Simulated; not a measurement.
# Ba7F16, PBE: a self-consistent calculation at fixed positions

Program: an electronic-structure code (development build), plane waves with its own PAW datasets. The cell is a crystal's, with a point defect. It was generated, and needn't be a real material.

## Input

Lengths are in Å, energies in eV and positions fractional. Keys for the starting density, mixing and convergence are left out.

```yaml
crystal:
  lattice:
    - [0.0, 6.23313104, 6.23313104]
    - [6.23313104, 0.0, 6.23313104]
    - [6.23313104, 6.23313104, 0.0]
  atoms:
    - { symbol: Ba, position: [0.0, 0.0, 0.5] }
    - { symbol: Ba, position: [0.0, 0.5, 0.0] }
    - { symbol: Ba, position: [0.0, 0.5, 0.5] }
    - { symbol: Ba, position: [0.5, 0.0, 0.0] }
    - { symbol: Ba, position: [0.5, 0.0, 0.5] }
    - { symbol: Ba, position: [0.5, 0.5, 0.0] }
    - { symbol: Ba, position: [0.5, 0.5, 0.5] }
    - { symbol: F, position: [0.125, 0.125, 0.125], spin: 0.25 }
    - { symbol: F, position: [0.125, 0.125, 0.625], spin: 0.25 }
    - { symbol: F, position: [0.125, 0.625, 0.125], spin: 0.25 }
    - { symbol: F, position: [0.125, 0.625, 0.625] }
    - { symbol: F, position: [0.625, 0.125, 0.125], spin: 0.25 }
    - { symbol: F, position: [0.625, 0.125, 0.625] }
    - { symbol: F, position: [0.625, 0.625, 0.125] }
    - { symbol: F, position: [0.625, 0.625, 0.625] }
    - { symbol: F, position: [0.375, 0.375, 0.375] }
    - { symbol: F, position: [0.375, 0.375, 0.875] }
    - { symbol: F, position: [0.375, 0.875, 0.375] }
    - { symbol: F, position: [0.375, 0.875, 0.875], spin: 0.25 }
    - { symbol: F, position: [0.875, 0.375, 0.375] }
    - { symbol: F, position: [0.875, 0.375, 0.875], spin: 0.25 }
    - { symbol: F, position: [0.875, 0.875, 0.375], spin: 0.25 }
    - { symbol: F, position: [0.875, 0.875, 0.875], spin: 0.25 }
kpoints:
  mp_grid: { grid: [3, 3, 3], shift: [0.0, 0.0, 0.0] }
magnetization:
  spin_polarized: true
scf:
  occupations: { method: fermi_dirac, width: 0.0794 }
hamiltonian:
  pseudopotentials: { kind: paw }
  xc: pbe
basis:
  ecutwfc: 420
```

## Result

- Free energy: -54616.2417 eV per cell, -2374.6192 eV per atom (its zero depends on the PAW datasets)
- Energy extrapolated to zero smearing: -54616.0527 eV per cell
- Valence electrons: 182
- k-points at the start of the run: 4
- Spin: collinear
- Total spin moment of the cell: about 1.9 μB

Electrons near each atom are the smooth valence density's integral over a sphere (radii in Å: Ba 1.40, F 0.96). The spheres may overlap, only waves up to 11 Å⁻¹ are summed, and the values aren't ionic charges. The spin moments are the program's own, from other spheres that don't overlap.

| Atom | Electrons | Spin moment, μB |
|---|---|---|
| Ba 1 | 7.34 | 0.00 |
| Ba 2 | 7.34 | 0.00 |
| Ba 3 | 7.34 | 0.00 |
| Ba 4 | 7.34 | 0.00 |
| Ba 5 | 7.34 | 0.00 |
| Ba 6 | 7.34 | 0.00 |
| Ba 7 | 7.35 | 0.00 |
| F 8 | 6.60 | 0.22 |
| F 9 | 6.60 | 0.22 |
| F 10 | 6.60 | 0.22 |
| F 11 | 6.69 | 0.01 |
| F 12 | 6.60 | 0.22 |
| F 13 | 6.69 | 0.01 |
| F 14 | 6.69 | 0.01 |
| F 15 | 6.69 | 0.01 |
| F 16 | 6.69 | 0.01 |
| F 17 | 6.69 | 0.01 |
| F 18 | 6.69 | 0.01 |
| F 19 | 6.60 | 0.22 |
| F 20 | 6.69 | 0.01 |
| F 21 | 6.60 | 0.22 |
| F 22 | 6.60 | 0.22 |
| F 23 | 6.60 | 0.22 |

Long-wave Fourier components of the smooth valence density, as its integral over the cell times exp(-iG·r), in electrons:

| h k l | d, Å | Re | Im |
|---|---|---|---|
| 0 1 0 | 7.197 | -7.81 | 0.00 |
| 1 0 0 | 7.197 | -7.81 | 0.00 |
| 0 0 1 | 7.197 | -7.81 | 0.00 |
| 1 1 1 | 7.197 | -7.81 | 0.00 |
| 0 1 1 | 6.233 | -7.21 | 0.00 |
| 1 0 1 | 6.233 | -7.21 | 0.00 |
| 1 1 0 | 6.233 | -7.21 | 0.00 |
| 1 -1 0 | 4.407 | -5.70 | 0.00 |
| 0 1 -1 | 4.407 | -5.70 | 0.00 |
| 1 0 -1 | 4.407 | -5.70 | 0.00 |
| 1 2 1 | 4.407 | -5.70 | 0.00 |
| 2 1 1 | 4.407 | -5.70 | 0.00 |
| 1 1 2 | 4.407 | -5.70 | 0.00 |
| 0 1 2 | 3.759 | -4.67 | 0.00 |

This state isn't known to be the ground state.
